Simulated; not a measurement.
# CoO2H, a composed functional: a self-consistent calculation at fixed positions

Program: an electronic-structure code (development build), plane waves with its own PAW datasets. The cell is strained, with displaced atoms. It was generated, and needn't be a real material.

## Input

Lengths are in Å, energies in eV and positions fractional. Keys for the starting density, mixing and convergence are left out.

```yaml
crystal:
  lattice:
    - [2.942159, 0.035995, -0.010823]
    - [-1.439907, 2.48631, -0.067235]
    - [-1.47757, 0.685938, 4.423752]
  atoms:
    - { symbol: Co, position: [0.995394, 0.014369, 0.995942], spin: 3.0 }
    - { symbol: O, position: [0.414248, 0.601352, 0.208934] }
    - { symbol: O, position: [0.609053, 0.396883, 0.782836] }
    - { symbol: H, position: [0.497089, 0.498545, 0.484817] }
kpoints:
  mp_grid: { grid: [4, 4, 2], shift: [0, 0, 0] }
magnetization:
  spin_polarized: true
scf:
  occupations: { method: fermi_dirac }
hamiltonian:
  pseudopotentials: { kind: paw }
  xc:
    exchange: hjs_pbesol
    correlation: pbesol
    exx: { coeff: 0.294, omega: 0.235 }
basis:
  ecutwfc: 420
```

## Result

The hybrid ran on the mesh above. Its free energy and density were then corrected to a 7×7×4 mesh, by adding the change that a PBEsol run showed between the two meshes.

- Free energy: -6243.4512 eV per cell, -1560.8628 eV per atom (its zero depends on the PAW datasets)
- Valence electrons: 30
- k-points at the start of the run: 20
- Spin: collinear, with every site's spin moment under 0.01 μB

Electrons near each atom are the smooth valence density's integral over a sphere (radii in Å: Co 1.39, O 0.95, H 0.66). The spheres may overlap, only waves up to 11 Å⁻¹ are summed, and the values aren't ionic charges.

| Atom | Electrons |
|---|---|
| Co 1 | 17.69 |
| O 2 | 5.80 |
| O 3 | 5.77 |
| H 4 | 0.69 |

Long-wave Fourier components of the smooth valence density, as the integral over the cell of the density times exp(-iG·r), in electrons:

| h k l | d, Å | Re | Im |
|---|---|---|---|
| 0 0 1 | 4.437 | 16.1 | 0.37 |
| 1 0 0 | 2.500 | 4.47 | 0.79 |
| 0 1 0 | 2.484 | 4.55 | -1.05 |
| 1 -1 -1 | 2.455 | 4.17 | 1.76 |
| 1 0 -1 | 2.421 | 14.2 | -0.27 |
| 1 -1 0 | 2.366 | 13.4 | 1.10 |
| 0 1 1 | 2.297 | 13.8 | -0.56 |
| 0 0 2 | 2.218 | 4.49 | 0.27 |
| 0 1 -1 | 2.057 | 5.22 | -1.08 |
| 1 0 1 | 1.996 | 5.32 | 0.78 |
| 1 -1 -2 | 1.981 | 5.58 | 1.14 |
| 1 0 -2 | 1.880 | 14.1 | -0.81 |
| 1 -1 1 | 1.848 | 13.8 | 0.97 |
| 0 1 2 | 1.772 | 13.1 | -0.11 |

This state isn't known to be the ground state. A hybrid can settle in a wrong state on a partly filled d or f shell, so these values are doubtful.
